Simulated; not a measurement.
# Sb2Te2Se, PBEsol: a self-consistent calculation at fixed positions

Program: an electronic-structure code (development build), plane waves with its own PAW datasets. The cell is a slab in vacuum. It was generated, and needn't be a real material.

## Input

Lengths are in Å, energies in eV and positions fractional. Keys for the starting density, mixing and convergence are left out.

```yaml
crystal:
  lattice:
    - [4.331939, 0.0, 0.0]
    - [2.356199, -3.653496, 0.0]
    - [0.0, 0.0, 24.34385488]
  atoms:
    - { symbol: Sb, position: [0.54173, 0.852724, 0.66995026] }
    - { symbol: Sb, position: [0.645489, 0.686815, 0.40047185] }
    - { symbol: Te, position: [0.975977, 0.069827, 0.59523856] }
    - { symbol: Te, position: [0.291937, 0.406061, 0.48450265] }
    - { symbol: Se, position: [0.004942, 0.064837, 0.33004974] }
kpoints:
  mp_grid: { grid: [5, 5, 1], shift: [0.0, 0.0, 0.0] }
magnetization:
  spin_polarized: false
scf:
  occupations: { method: fermi_dirac }
hamiltonian:
  pseudopotentials: { kind: paw }
  xc: pbesol
basis:
  ecutwfc: 420
efield:
  axis: 3
  dipole_correction: true
```

## Result

- Free energy: -32042.3441 eV per cell, -6408.4688 eV per atom (its zero depends on the PAW datasets)
- Energy extrapolated to zero smearing: -32042.2924 eV per cell
- Valence electrons: 78
- k-points at the start of the run: 13
- Spin: not polarised

Electrons near each atom are the smooth valence density's integral over a sphere (radii in Å: Sb 1.40, Te 1.40, Se 1.40). The spheres may overlap, only waves up to 11 Å⁻¹ are summed, and the values aren't ionic charges.

| Atom | Electrons |
|---|---|
| Sb 1 | 12.92 |
| Sb 2 | 12.79 |
| Te 3 | 13.92 |
| Te 4 | 13.95 |
| Se 5 | 14.75 |

Long-wave Fourier components of the smooth valence density, as the integral over the cell of the density times exp(-iG·r), in electrons:

| h k l | d, Å | Re | Im |
|---|---|---|---|
| 0 0 1 | 24.344 | -55.7 | -2.24 |
| 0 0 2 | 12.172 | 9.21 | 3.30 |
| 0 0 3 | 8.115 | 21.9 | -2.87 |
| 0 0 4 | 6.086 | -19.1 | 2.13 |
| 0 0 5 | 4.869 | -1.88 | -2.89 |
| 0 0 6 | 4.057 | 13.9 | 5.53 |
| 1 1 0 | 3.811 | 4.88 | -13.3 |
| 1 1 1 | 3.765 | -3.91 | -2.59 |
| 1 1 -1 | 3.765 | -1.09 | 12.6 |
| 0 1 0 | 3.654 | 14.1 | 1.98 |
| 1 0 0 | 3.640 | 3.99 | 1.44 |
| 1 1 2 | 3.636 | -0.25 | 13.2 |
| 1 1 -2 | 3.636 | -5.26 | 11.3 |
| 0 1 1 | 3.613 | -8.09 | 4.86 |

This state isn't known to be the ground state.
